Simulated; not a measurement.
# Hf2Mn2F2, a composed functional: a self-consistent calculation at fixed positions

Program: an electronic-structure code (development build), plane waves with its own PAW datasets. The cell is a known structure type with other elements put in, at an estimated volume. It was generated, and needn't be a real material.

## Input

Lengths are in Å, energies in eV and positions fractional. Keys for the starting density, mixing and convergence are left out.

```yaml
crystal:
  lattice:
    - [3.623122, 0.0, 0.0]
    - [0.0, 3.623122, 0.0]
    - [0.0, 0.0, 6.19838763]
  atoms:
    - { symbol: Hf, position: [0.25, 0.25, 0.1704] }
    - { symbol: Hf, position: [0.75, 0.75, 0.8296] }
    - { symbol: Mn, position: [0.25, 0.25, 0.6522], spin: 4.5 }
    - { symbol: Mn, position: [0.75, 0.75, 0.3478], spin: 4.5 }
    - { symbol: F, position: [0.75, 0.25, 0.0] }
    - { symbol: F, position: [0.25, 0.75, 0.0] }
kpoints:
  mp_grid: { grid: [5, 5, 3], shift: [0, 0, 0] }
magnetization:
  spin_polarized: true
scf:
  occupations: { method: fermi_dirac, width: 0.0244 }
hamiltonian:
  pseudopotentials: { kind: paw }
  xc:
    exchange: pbe
    correlation: pbe
    exx: { coeff: 0.178, omega: 0.288 }
total_charge: -1
basis:
  ecutwfc: 420
```

## Result

- Free energy: -40832.8373 eV per cell, -6805.4729 eV per atom (its zero depends on the PAW datasets)
- Energy extrapolated to zero smearing: -40832.8353 eV per cell
- Valence electrons: 97
- k-points at the start of the run: 12
- Spin: collinear
- Total spin moment of the cell: about 5.8 μB

Electrons near each atom are the smooth valence density's integral over a sphere (radii in Å: Hf 1.40, Mn 1.40, F 0.96). The spheres may overlap, only waves up to 11 Å⁻¹ are summed, and the values aren't ionic charges. The spin moments are the program's own, from other spheres that don't overlap.

| Atom | Electrons | Spin moment, μB |
|---|---|---|
| Hf 1 | 24.58 | -0.26 |
| Hf 2 | 24.58 | -0.26 |
| Mn 3 | 14.47 | 3.61 |
| Mn 4 | 14.47 | 3.61 |
| F 5 | 6.98 | -0.02 |
| F 6 | 6.98 | -0.02 |

Long-wave Fourier components of the smooth valence density, as its integral over the cell times exp(-iG·r), in electrons:

| h k l | d, Å | Re | Im |
|---|---|---|---|
| 0 0 1 | 6.198 | 19.5 | 0.00 |
| 0 1 1 | 3.128 | -13.9 | 0.00 |
| 0 1 -1 | 3.128 | 13.9 | 0.00 |
| 1 0 1 | 3.128 | -13.9 | 0.00 |
| 1 0 -1 | 3.128 | 13.9 | 0.00 |
| 0 0 2 | 3.099 | -15.8 | 0.00 |
| 1 1 0 | 2.562 | -39.8 | 0.00 |
| 1 -1 0 | 2.562 | 39.8 | 0.00 |
| 1 1 1 | 2.368 | 5.29 | 0.00 |
| 1 1 -1 | 2.368 | 5.29 | 0.00 |
| 1 -1 1 | 2.368 | -5.29 | 0.00 |
| 1 -1 -1 | 2.368 | -5.29 | 0.00 |
| 0 1 2 | 2.355 | -40.7 | 0.00 |
| 0 1 -2 | 2.355 | 40.7 | 0.00 |

This state isn't known to be the ground state.
